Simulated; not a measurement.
# Te4Co6V2, r2SCAN: a self-consistent calculation at fixed positions

Program: an electronic-structure code (development build), plane waves with its own PAW datasets. The cell is a known structure type with other elements put in, then strained and with its atoms displaced. It was generated, and needn't be a real material.

## Input

Lengths are in Å, energies in eV and positions fractional. Keys for the starting density, mixing and convergence are left out.

```yaml
crystal:
  lattice:
    - [0.007468, 4.048806, -0.007671]
    - [7.760249, -2.010096, -0.006414]
    - [3.053546, 0.019968, -7.583744]
  atoms:
    - { symbol: Te, position: [0.516466, 0.036189, 0.77686] }
    - { symbol: Te, position: [0.495682, 0.987137, 0.248465] }
    - { symbol: Co, position: [0.616448, 0.153086, 0.413354] }
    - { symbol: Co, position: [0.432286, 0.822712, 0.594577] }
    - { symbol: Te, position: [0.833276, 0.618982, 0.709398] }
    - { symbol: Te, position: [0.155398, 0.415982, 0.303292] }
    - { symbol: V, position: [0.09412, 0.199968, 0.015634] }
    - { symbol: V, position: [0.920808, 0.746094, 0.03278] }
    - { symbol: Co, position: [0.957953, 0.865693, 0.412155] }
    - { symbol: Co, position: [0.132029, 0.16446, 0.574612] }
    - { symbol: Co, position: [0.710941, 0.391289, 0.546169] }
    - { symbol: Co, position: [0.275803, 0.634293, 0.449655] }
kpoints:
  mp_grid: { grid: [5, 3, 3], shift: [0.0, 0.5, 0.0] }
magnetization:
  spin_polarized: false
scf:
  occupations: { method: fermi_dirac }
  lower_state_search: "off"
hamiltonian:
  pseudopotentials: { kind: paw }
  xc: r2scan
basis:
  ecutwfc: 500
```

## Result

- Free energy: -64591.1092 eV per cell, -5382.5924 eV per atom (its zero depends on the PAW datasets)
- Energy extrapolated to zero smearing: -64590.7005 eV per cell
- Valence electrons: 192
- k-points at the start of the run: 23
- Spin: not polarised

Electrons near each atom are the smooth valence density's integral over a sphere (radii in Å: Te 1.40, Co 1.39, V 1.40). The spheres may overlap, only waves up to 11 Å⁻¹ are summed, and the values aren't ionic charges.

| Atom | Electrons |
|---|---|
| Te 1 | 14.22 |
| Te 2 | 14.57 |
| Co 3 | 17.18 |
| Co 4 | 17.10 |
| Te 5 | 14.27 |
| Te 6 | 14.32 |
| V 7 | 11.57 |
| V 8 | 11.47 |
| Co 9 | 17.03 |
| Co 10 | 16.90 |
| Co 11 | 16.66 |
| Co 12 | 16.87 |

Long-wave Fourier components of the smooth valence density, as its integral over the cell times exp(-iG·r), in electrons:

| h k l | d, Å | Re | Im |
|---|---|---|---|
| 0 0 1 | 7.580 | -68.5 | -4.37 |
| 0 1 0 | 7.198 | 20.8 | 2.34 |
| 0 1 1 | 6.598 | -1.81 | -2.70 |
| 0 1 -1 | 4.452 | 8.59 | 1.67 |
| 0 1 2 | 4.034 | -4.29 | 2.45 |
| 1 0 0 | 3.900 | 0.06 | -2.86 |
| 1 -1 0 | 3.896 | -22.7 | -4.22 |
| 0 2 1 | 3.860 | 17.9 | -12.1 |
| 0 0 2 | 3.790 | 27.2 | 0.48 |
| 1 0 1 | 3.626 | 3.05 | -4.58 |
| 1 -1 -1 | 3.611 | 5.02 | -6.07 |
| 0 2 0 | 3.599 | -10.3 | -11.0 |
| 1 -1 1 | 3.335 | 35.8 | 1.32 |
| 1 0 -1 | 3.328 | 25.9 | 10.1 |

This state isn't known to be the ground state.
